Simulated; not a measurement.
# Hf2La4, HSE06: a self-consistent calculation at fixed positions

Program: an electronic-structure code (development build), plane waves with its own PAW datasets. The cell is a known structure type with other elements put in, at an estimated volume. It was generated, and needn't be a real material.

## Input

Lengths are in Å, energies in eV and positions fractional. Keys for the starting density, mixing and convergence are left out.

```yaml
crystal:
  lattice:
    - [0.0, 4.55454, 4.55454]
    - [4.55454, 0.0, 4.55454]
    - [4.55454, 4.55454, 0.0]
  atoms:
    - { symbol: Hf, position: [0.0, 0.0, 0.0] }
    - { symbol: Hf, position: [0.25, 0.25, 0.25] }
    - { symbol: La, position: [0.625, 0.625, 0.625] }
    - { symbol: La, position: [0.125, 0.625, 0.625] }
    - { symbol: La, position: [0.625, 0.625, 0.125] }
    - { symbol: La, position: [0.625, 0.125, 0.625] }
kpoints:
  mp_grid: { grid: [2, 2, 2], shift: [0, 0, 0] }
magnetization:
  spin_polarized: false
scf:
  occupations: { method: fermi_dirac }
hamiltonian:
  pseudopotentials: { kind: paw }
  xc: hse06
basis:
  ecutwfc: 420
```

## Result

The hybrid ran on the mesh above. Its free energy and density were then corrected to a 4×4×4 mesh, by adding the change that a PBE run showed between the two meshes.

- Free energy: -56456.8977 eV per cell, -9409.4829 eV per atom (its zero depends on the PAW datasets)
- Valence electrons: 96
- k-points at the start of the run: 3
- Spin: not polarised

Electrons near each atom are the smooth valence density's integral over a sphere (radii in Å: Hf 1.40, La 1.40). The spheres may overlap, only waves up to 11 Å⁻¹ are summed, and the values aren't ionic charges.

| Atom | Electrons |
|---|---|
| Hf 1 | 23.50 |
| Hf 2 | 23.50 |
| La 3 | 8.42 |
| La 4 | 8.42 |
| La 5 | 8.42 |
| La 6 | 8.42 |

Long-wave Fourier components of the smooth valence density, as its integral over the cell times exp(-iG·r), in electrons:

| h k l | d, Å | Re | Im |
|---|---|---|---|
| 0 0 1 | 5.259 | 11.5 | -11.5 |
| 0 1 0 | 5.259 | 11.5 | -11.5 |
| 1 0 0 | 5.259 | 11.5 | -11.5 |
| 1 1 1 | 5.259 | 11.5 | 11.5 |
| 0 1 -1 | 3.220 | 36.0 | 0.00 |
| 1 0 -1 | 3.220 | 36.0 | 0.00 |
| 1 1 2 | 3.220 | 36.0 | 0.00 |
| 1 2 1 | 3.220 | 36.0 | 0.00 |
| 1 -1 0 | 3.220 | 36.0 | 0.00 |
| 2 1 1 | 3.220 | 36.0 | 0.00 |
| 0 1 2 | 2.747 | 20.8 | 20.8 |
| 0 2 1 | 2.747 | 20.8 | 20.8 |
| 1 0 2 | 2.747 | 20.8 | 20.8 |
| 1 1 -1 | 2.747 | 20.8 | -20.8 |

This state isn't known to be the ground state.
